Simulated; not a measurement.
# Ba2CaOsO6, PBE with spin-orbit coupling: a self-consistent calculation at fixed positions

Program: an electronic-structure code (development build), plane waves with its own PAW datasets. The cell is strained, with displaced atoms. It was generated, and needn't be a real material.

## Input

Lengths are in Å, energies in eV and positions fractional. Keys for the starting density, mixing and convergence are left out.

```yaml
crystal:
  lattice:
    - [-0.007851, 4.194122, 4.201765]
    - [4.291136, 0.074798, 4.119116]
    - [4.459754, 4.280091, -0.09382]
  atoms:
    - { symbol: Ba, position: [0.235425, 0.242316, 0.255733] }
    - { symbol: Ba, position: [0.712637, 0.756781, 0.780487] }
    - { symbol: Ca, position: [0.515015, 0.516839, 0.492344] }
    - { symbol: Os, position: [0.995234, 0.982042, 0.993037] }
    - { symbol: O, position: [0.740725, 0.250757, 0.225652] }
    - { symbol: O, position: [0.2582, 0.737885, 0.246395] }
    - { symbol: O, position: [0.210098, 0.781203, 0.800681] }
    - { symbol: O, position: [0.784515, 0.238464, 0.719554] }
    - { symbol: O, position: [0.262535, 0.221677, 0.743824] }
    - { symbol: O, position: [0.789862, 0.768009, 0.237036] }
kpoints:
  mp_grid: { grid: [4, 4, 4], shift: [0.5, 0.0, 0.0] }
magnetization:
  noncollinear: true
  spin_orbit: true
scf:
  occupations: { method: fermi_dirac, width: 0.0183 }
hamiltonian:
  pseudopotentials: { kind: paw_fr }
  xc: pbe
basis:
  ecutwfc: 420
```

## Result

- Free energy: -28549.6708 eV per cell, -2854.9671 eV per atom (its zero depends on the PAW datasets)
- Energy extrapolated to zero smearing: -28549.6679 eV per cell
- Valence electrons: 82
- k-points at the start of the run: 32
- Spin: spinor wavefunctions, with every site's spin moment under 0.01 μB

Electrons near each atom are the smooth valence density's integral over a sphere (radii in Å: Ba 1.40, Ca 1.40, Os 1.40, O 0.95). The spheres may overlap, only waves up to 11 Å⁻¹ are summed, and the values aren't ionic charges.

| Atom | Electrons |
|---|---|
| Ba 1 | 7.34 |
| Ba 2 | 7.36 |
| Ca 3 | 8.93 |
| Os 4 | 15.70 |
| O 5 | 5.57 |
| O 6 | 5.60 |
| O 7 | 5.83 |
| O 8 | 5.65 |
| O 9 | 5.59 |
| O 10 | 5.78 |

Long-wave Fourier components of the smooth valence density, as its integral over the cell times exp(-iG·r), in electrons:

| h k l | d, Å | Re | Im |
|---|---|---|---|
| 0 0 1 | 5.050 | 7.60 | -0.29 |
| 1 0 0 | 4.918 | 6.65 | 0.83 |
| 1 1 1 | 4.907 | 8.72 | 2.84 |
| 0 1 0 | 4.795 | 7.70 | 1.90 |
| 0 1 1 | 4.374 | 18.7 | 7.42 |
| 1 1 0 | 4.205 | 18.4 | -0.33 |
| 1 0 1 | 4.197 | 17.7 | -0.07 |
| 1 0 -1 | 3.095 | 13.2 | -1.17 |
| 1 1 2 | 3.087 | 13.5 | 0.40 |
| 1 -1 0 | 2.974 | 12.4 | -1.72 |
| 0 1 -1 | 2.973 | 12.1 | 0.91 |
| 1 2 1 | 2.971 | 12.5 | 3.99 |
| 2 1 1 | 2.968 | 12.0 | 5.86 |
| 0 1 2 | 2.678 | -5.03 | 2.54 |

A later search on this cell and these settings reached a state 8.1 meV per atom lower, so the state above isn't the ground state.
